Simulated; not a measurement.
# Cu4Sb4S8, PBE: a self-consistent calculation at fixed positions

Program: an electronic-structure code (development build), plane waves with its own PAW datasets. The cell is strained, with displaced atoms. It was generated, and needn't be a real material.

## Input

Lengths are in Å, energies in eV and positions fractional. Keys for the starting density, mixing and convergence are left out.

```yaml
crystal:
  lattice:
    - [6.036719, 0.179571, -0.100112]
    - [0.113099, 4.070326, 0.130823]
    - [-0.240882, 0.499783, 14.100795]
  atoms:
    - { symbol: Cu, position: [0.742973, 0.741341, 0.168201] }
    - { symbol: Cu, position: [0.756771, 0.255027, 0.670906] }
    - { symbol: Cu, position: [0.26299, 0.730895, 0.324763] }
    - { symbol: Cu, position: [0.252202, 0.277047, 0.82456] }
    - { symbol: Sb, position: [0.232066, 0.248876, 0.054078] }
    - { symbol: Sb, position: [0.255154, 0.717865, 0.562834] }
    - { symbol: Sb, position: [0.715296, 0.233114, 0.43672] }
    - { symbol: Sb, position: [0.800828, 0.749604, 0.944745] }
    - { symbol: S, position: [0.6418, 0.266053, 0.116013] }
    - { symbol: S, position: [0.903432, 0.748728, 0.595506] }
    - { symbol: S, position: [0.147142, 0.196959, 0.402072] }
    - { symbol: S, position: [0.367623, 0.778766, 0.913893] }
    - { symbol: S, position: [0.120823, 0.748429, 0.169708] }
    - { symbol: S, position: [0.374787, 0.241543, 0.669916] }
    - { symbol: S, position: [0.614141, 0.764709, 0.327895] }
    - { symbol: S, position: [0.845894, 0.266883, 0.827852] }
kpoints:
  mp_grid: { grid: [3, 5, 2], shift: [0.0, 0.5, 0.0] }
magnetization:
  spin_polarized: false
scf:
  occupations: { method: fermi_dirac }
  lower_state_search: "off"
hamiltonian:
  pseudopotentials: { kind: paw }
  xc: pbe
basis:
  ecutwfc: 420
```

## Result

- Free energy: -59657.3867 eV per cell, -3728.5867 eV per atom (its zero depends on the PAW datasets)
- Energy extrapolated to zero smearing: -59657.3691 eV per cell
- Valence electrons: 184
- k-points at the start of the run: 16
- Spin: not polarised

Electrons near each atom are the smooth valence density's integral over a sphere (radii in Å: Cu 1.40, Sb 1.40, S 1.32). The spheres may overlap, only waves up to 11 Å⁻¹ are summed, and the values aren't ionic charges.

| Atom | Electrons |
|---|---|
| Cu 1 | 18.79 |
| Cu 2 | 18.55 |
| Cu 3 | 18.76 |
| Cu 4 | 18.43 |
| Sb 5 | 12.86 |
| Sb 6 | 13.19 |
| Sb 7 | 12.89 |
| Sb 8 | 12.86 |
| S 9 | 5.35 |
| S 10 | 5.52 |
| S 11 | 5.27 |
| S 12 | 5.27 |
| S 13 | 5.34 |
| S 14 | 5.41 |
| S 15 | 5.44 |
| S 16 | 5.34 |

Long-wave Fourier components of the smooth valence density, as the integral over the cell of the density times exp(-iG·r), in electrons:

| h k l | d, Å | Re | Im |
|---|---|---|---|
| 0 0 1 | 14.071 | 0.58 | -0.73 |
| 0 0 2 | 7.035 | -5.93 | -1.99 |
| 1 0 0 | 6.026 | 0.31 | -1.46 |
| 1 0 -1 | 5.614 | 2.11 | -3.49 |
| 1 0 1 | 5.468 | 4.49 | 5.53 |
| 0 0 3 | 4.690 | 2.62 | -0.04 |
| 1 0 -2 | 4.662 | -22.8 | 2.26 |
| 1 0 2 | 4.496 | 30.0 | -3.05 |
| 0 1 0 | 4.058 | -5.44 | 0.10 |
| 0 1 1 | 3.973 | 45.3 | -0.74 |
| 0 1 -1 | 3.829 | -46.3 | 3.70 |
| 1 0 -3 | 3.769 | -6.17 | -6.00 |
| 1 0 3 | 3.638 | -0.55 | 0.69 |
| 0 1 2 | 3.625 | 4.76 | 3.11 |

This state isn't known to be the ground state.
